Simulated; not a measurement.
# Ce4C2Os2, a composed functional: a self-consistent calculation at fixed positions

Program: an electronic-structure code (development build), plane waves with its own PAW datasets. The cell is a known structure type with other elements put in, then strained and with its atoms displaced. It was generated, and needn't be a real material.

## Input

Lengths are in Å, energies in eV and positions fractional. Keys for the starting density, mixing and convergence are left out.

```yaml
crystal:
  lattice:
    - [1.88284, 3.153746, 0.027668]
    - [-1.909716, 3.169263, -0.004105]
    - [0.113302, 0.048511, 13.067429]
  atoms:
    - { symbol: Ce, position: [0.306991, 0.362805, 0.106572] }
    - { symbol: Ce, position: [0.64243, 0.655443, 0.597244] }
    - { symbol: Ce, position: [0.321515, 0.364066, 0.407882] }
    - { symbol: Ce, position: [0.698023, 0.655218, 0.917805] }
    - { symbol: C, position: [0.983875, 0.960952, 0.005476] }
    - { symbol: C, position: [0.979595, 0.007626, 0.492771] }
    - { symbol: Os, position: [0.642524, 0.718614, 0.253832] }
    - { symbol: Os, position: [0.392667, 0.287118, 0.738196] }
kpoints:
  mp_grid: { grid: [6, 6, 2], shift: [0.5, 0.5, 0.5] }
magnetization:
  spin_polarized: false
scf:
  occupations: { method: fermi_dirac }
  lower_state_search: standard
hamiltonian:
  pseudopotentials: { kind: paw }
  xc: { exchange: r2scan, correlation: pbesol }
basis:
  ecutwfc: 500
```

## Result

- Free energy: -49724.3388 eV per cell, -6215.5424 eV per atom (its zero depends on the PAW datasets)
- Energy extrapolated to zero smearing: -49724.1936 eV per cell
- Valence electrons: 88
- k-points at the start of the run: 36
- Spin: not polarised

Electrons near each atom are the smooth valence density's integral over a sphere (radii in Å: Ce 1.40, C 1.06, Os 1.40). The spheres may overlap, only waves up to 11 Å⁻¹ are summed, and the values aren't ionic charges.

| Atom | Electrons |
|---|---|
| Ce 1 | 9.58 |
| Ce 2 | 9.62 |
| Ce 3 | 9.60 |
| Ce 4 | 9.55 |
| C 5 | 3.92 |
| C 6 | 3.86 |
| Os 7 | 14.85 |
| Os 8 | 14.78 |

Long-wave Fourier components of the smooth valence density, as its integral over the cell times exp(-iG·r), in electrons:

| h k l | d, Å | Re | Im |
|---|---|---|---|
| 0 0 1 | 13.066 | -1.56 | -1.49 |
| 0 0 2 | 6.533 | -6.68 | -2.69 |
| 0 0 3 | 4.355 | 3.81 | 0.02 |
| 0 0 4 | 3.266 | 10.2 | 4.92 |
| 0 1 0 | 3.264 | -11.5 | 1.41 |
| 1 0 0 | 3.240 | -17.4 | 1.61 |
| 0 1 -1 | 3.175 | -9.85 | 1.37 |
| 1 1 0 | 3.161 | -13.9 | 2.71 |
| 0 1 1 | 3.159 | 10.2 | 1.97 |
| 1 0 1 | 3.158 | 5.99 | -0.80 |
| 1 0 -1 | 3.131 | -1.36 | 3.20 |
| 1 1 1 | 3.078 | -7.45 | 2.38 |
| 1 1 -1 | 3.067 | 4.85 | -1.79 |
| 0 1 -2 | 2.933 | 6.33 | 0.71 |

This state isn't known to be the ground state.
